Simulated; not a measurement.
# Eu2Ge2Se8Cd2, PBE +U: a self-consistent calculation at fixed positions

Program: an electronic-structure code (development build), plane waves with its own PAW datasets. The cell is a slab in vacuum. It was generated, and needn't be a real material.

## Input

Lengths are in Å, energies in eV and positions fractional. Keys for the starting density, mixing and convergence are left out.

```yaml
crystal:
  lattice:
    - [10.906111, 0.0, 0.0]
    - [-0.021794, 6.433782, 0.0]
    - [0.0, 0.0, 21.48683555]
  atoms:
    - { symbol: Eu, position: [0.492843, 0.283374, 0.58199306], spin: 7.0 }
    - { symbol: Eu, position: [0.999797, 0.286135, 0.56679715], spin: -7.0 }
    - { symbol: Ge, position: [0.24299, 0.722672, 0.4975649] }
    - { symbol: Ge, position: [0.754459, 0.31214, 0.39559106] }
    - { symbol: Se, position: [0.239087, 0.05397, 0.52966828] }
    - { symbol: Se, position: [0.743174, 0.242017, 0.50690428] }
    - { symbol: Se, position: [0.412833, 0.554202, 0.45363158] }
    - { symbol: Se, position: [0.56422, 0.816277, 0.59773674] }
    - { symbol: Se, position: [0.075437, 0.586383, 0.4393051] }
    - { symbol: Se, position: [0.922402, 0.812302, 0.5998587] }
    - { symbol: Se, position: [0.751884, 0.706047, 0.39797155] }
    - { symbol: Se, position: [0.24815, 0.544517, 0.60440894] }
    - { symbol: Cd, position: [0.253472, 0.290252, 0.41573054] }
    - { symbol: Cd, position: [0.755778, 0.788654, 0.50501269] }
kpoints:
  mp_grid: { grid: [2, 3, 1], shift: [0.0, 0.5, 0.0] }
magnetization:
  spin_polarized: true
scf:
  occupations: { method: fermi_dirac }
hamiltonian:
  pseudopotentials: { kind: paw }
  xc: pbe
  hubbard:
    sites: [{ species: Eu, l: f, u_eff: 5.06 }]
    projectors: all-electron-ortho-atomic
efield:
  axis: 3
  dipole_correction: true
  amplitude: 0.139
basis:
  ecutwfc: 420
```

## Result

- Free energy: -86389.8848 eV per cell, -6170.7061 eV per atom (its zero depends on the PAW datasets)
- Energy extrapolated to zero smearing: -86389.7598 eV per cell
- Valence electrons: 230
- k-points at the start of the run: 4
- Spin: collinear

Electrons near each atom are the smooth valence density's integral over a sphere (radii in Å: Eu 1.40, Ge 1.40, Se 1.40, Cd 1.40). The spheres may overlap, only waves up to 11 Å⁻¹ are summed, and the values aren't ionic charges. The spin moments are the program's own, from other spheres that don't overlap.

| Atom | Electrons | Spin moment, μB |
|---|---|---|
| Eu 1 | 14.76 | 6.91 |
| Eu 2 | 14.75 | -6.91 |
| Ge 3 | 13.15 | 0.00 |
| Ge 4 | 12.58 | 0.00 |
| Se 5 | 15.06 | 0.00 |
| Se 6 | 15.02 | 0.00 |
| Se 7 | 15.02 | -0.01 |
| Se 8 | 14.76 | -0.23 |
| Se 9 | 14.94 | 0.01 |
| Se 10 | 14.77 | 0.19 |
| Se 11 | 15.03 | 0.00 |
| Se 12 | 14.89 | -0.01 |
| Cd 13 | 18.62 | 0.00 |
| Cd 14 | 18.73 | 0.00 |

Long-wave Fourier components of the smooth valence density, as the integral over the cell of the density times exp(-iG·r), in electrons:

| h k l | d, Å | Re | Im |
|---|---|---|---|
| 0 0 1 | 21.487 | -204 | 8.77 |
| 1 0 0 | 10.906 | 2.06 | -2.30 |
| 0 0 2 | 10.743 | 137 | -13.8 |
| 1 0 1 | 9.725 | 4.14 | 1.01 |
| 1 0 -1 | 9.725 | -8.42 | 6.29 |
| 1 0 2 | 7.654 | -4.98 | -2.51 |
| 1 0 -2 | 7.654 | 9.52 | -10.3 |
| 0 0 3 | 7.162 | -54.5 | 13.2 |
| 0 1 0 | 6.434 | -31.7 | 11.2 |
| 0 1 1 | 6.163 | 18.8 | 4.79 |
| 0 1 -1 | 6.163 | 34.0 | -23.6 |
| 1 0 3 | 5.987 | -1.18 | 4.61 |
| 1 0 -3 | 5.987 | -3.19 | 10.7 |
| 1 -1 0 | 5.550 | 17.5 | 17.0 |

This state isn't known to be the ground state.
